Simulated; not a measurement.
# ScCd, r2SCAN: a self-consistent calculation at fixed positions

Program: an electronic-structure code (development build), plane waves with its own PAW datasets. The cell is a known structure type with other elements put in, at an estimated volume. It was generated, and needn't be a real material.

## Input

Lengths are in Å, energies in eV and positions fractional. Keys for the starting density, mixing and convergence are left out.

```yaml
crystal:
  lattice:
    - [0.0, 2.614028, 2.614028]
    - [2.614028, 0.0, 2.614028]
    - [2.614028, 2.614028, 0.0]
  atoms:
    - { symbol: Sc, position: [0.5, 0.5, 0.5] }
    - { symbol: Cd, position: [0.0, 0.0, 0.0] }
kpoints:
  mp_grid: { grid: [6, 6, 6], shift: [0.0, 0.0, 0.0] }
magnetization:
  spin_polarized: false
scf:
  occupations: { method: fermi_dirac }
  lower_state_search: "off"
hamiltonian:
  pseudopotentials: { kind: paw }
  xc: r2scan
basis:
  ecutwfc: 500
```

## Result

- Free energy: -10407.3586 eV per cell, -5203.6793 eV per atom (its zero depends on the PAW datasets)
- Energy extrapolated to zero smearing: -10407.3348 eV per cell
- Valence electrons: 31
- k-points at the start of the run: 16
- Spin: not polarised

Electrons near each atom are the smooth valence density's integral over a sphere (radii in Å: Sc 1.40, Cd 1.40). The spheres may overlap, only waves up to 11 Å⁻¹ are summed, and the values aren't ionic charges.

| Atom | Electrons |
|---|---|
| Sc 1 | 9.85 |
| Cd 2 | 19.26 |

Long-wave Fourier components of the smooth valence density, as its integral over the cell times exp(-iG·r), in electrons:

| h k l | d, Å | Re | Im |
|---|---|---|---|
| 0 0 1 | 3.018 | 7.15 | 0.00 |
| 0 1 0 | 3.018 | 7.15 | 0.00 |
| 1 0 0 | 3.018 | 7.15 | 0.00 |
| 1 1 1 | 3.018 | 7.15 | 0.00 |
| 0 1 1 | 2.614 | 17.6 | 0.00 |
| 1 0 1 | 2.614 | 17.6 | 0.00 |
| 1 1 0 | 2.614 | 17.6 | 0.00 |
| 0 1 -1 | 1.848 | 12.0 | 0.00 |
| 1 0 -1 | 1.848 | 12.0 | 0.00 |
| 1 1 2 | 1.848 | 12.0 | 0.00 |
| 1 2 1 | 1.848 | 12.0 | 0.00 |
| 1 -1 0 | 1.848 | 12.0 | 0.00 |
| 2 1 1 | 1.848 | 12.0 | 0.00 |
| 0 1 2 | 1.576 | 3.67 | 0.00 |

This state isn't known to be the ground state.
